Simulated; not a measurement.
# CsSbF6, PBE: a self-consistent calculation at fixed positions

Program: an electronic-structure code (development build), plane waves with its own PAW datasets. The cell is strained, with displaced atoms. It was generated, and needn't be a real material.

## Input

Lengths are in Å, energies in eV and positions fractional. Keys for the starting density, mixing and convergence are left out.

```yaml
crystal:
  lattice:
    - [3.939407, 2.272365, 2.743314]
    - [-3.941882, 2.276539, 2.743409]
    - [0.002377, -4.551702, 2.74568]
  atoms:
    - { symbol: Cs, position: [0.517753, 0.506126, 0.489931] }
    - { symbol: Sb, position: [0.979193, 0.996298, 0.013046] }
    - { symbol: F, position: [0.197121, 0.288465, 0.934955] }
    - { symbol: F, position: [0.911488, 0.226603, 0.296514] }
    - { symbol: F, position: [0.292644, 0.909691, 0.19216] }
    - { symbol: F, position: [0.774949, 0.743668, 0.083551] }
    - { symbol: F, position: [0.109028, 0.811721, 0.724807] }
    - { symbol: F, position: [0.723443, 0.085369, 0.821731] }
kpoints:
  mp_grid: { grid: [4, 4, 4], shift: [0.0, 0.5, 0.5] }
magnetization:
  spin_polarized: false
scf:
  occupations: { method: fermi_dirac }
  lower_state_search: "off"
hamiltonian:
  pseudopotentials: { kind: paw }
  xc: pbe
basis:
  ecutwfc: 420
```

## Result

- Free energy: -17008.1110 eV per cell, -2126.0139 eV per atom (its zero depends on the PAW datasets)
- Energy extrapolated to zero smearing: -17008.1110 eV per cell
- Valence electrons: 66
- k-points at the start of the run: 32
- Spin: not polarised

Electrons near each atom are the smooth valence density's integral over a sphere (radii in Å: Cs 1.40, Sb 1.40, F 0.96). The spheres may overlap, only waves up to 11 Å⁻¹ are summed, and the values aren't ionic charges.

| Atom | Electrons |
|---|---|
| Cs 1 | 6.69 |
| Sb 2 | 14.84 |
| F 3 | 6.72 |
| F 4 | 6.73 |
| F 5 | 6.71 |
| F 6 | 6.85 |
| F 7 | 6.71 |
| F 8 | 6.84 |

Long-wave Fourier components of the smooth valence density, as its integral over the cell times exp(-iG·r), in electrons:

| h k l | d, Å | Re | Im |
|---|---|---|---|
| 0 0 1 | 5.256 | 19.6 | -2.02 |
| 0 1 0 | 5.255 | 18.5 | 0.39 |
| 1 0 0 | 5.252 | 16.7 | 1.79 |
| 0 1 -1 | 3.943 | 16.9 | 0.19 |
| 1 -1 0 | 3.941 | 13.2 | 3.22 |
| 1 0 -1 | 3.939 | 12.7 | 0.80 |
| 1 0 1 | 3.526 | 14.3 | 0.97 |
| 0 1 1 | 3.525 | 15.4 | 0.82 |
| 1 1 0 | 3.524 | 14.6 | -0.81 |
| 1 -1 1 | 3.154 | 13.7 | 2.30 |
| 1 1 -1 | 3.152 | 11.1 | 1.86 |
| 1 -1 -1 | 3.152 | 11.3 | 3.62 |
| 1 1 1 | 2.744 | -18.7 | 4.08 |
| 0 0 2 | 2.628 | -0.07 | 0.12 |

This state isn't known to be the ground state.
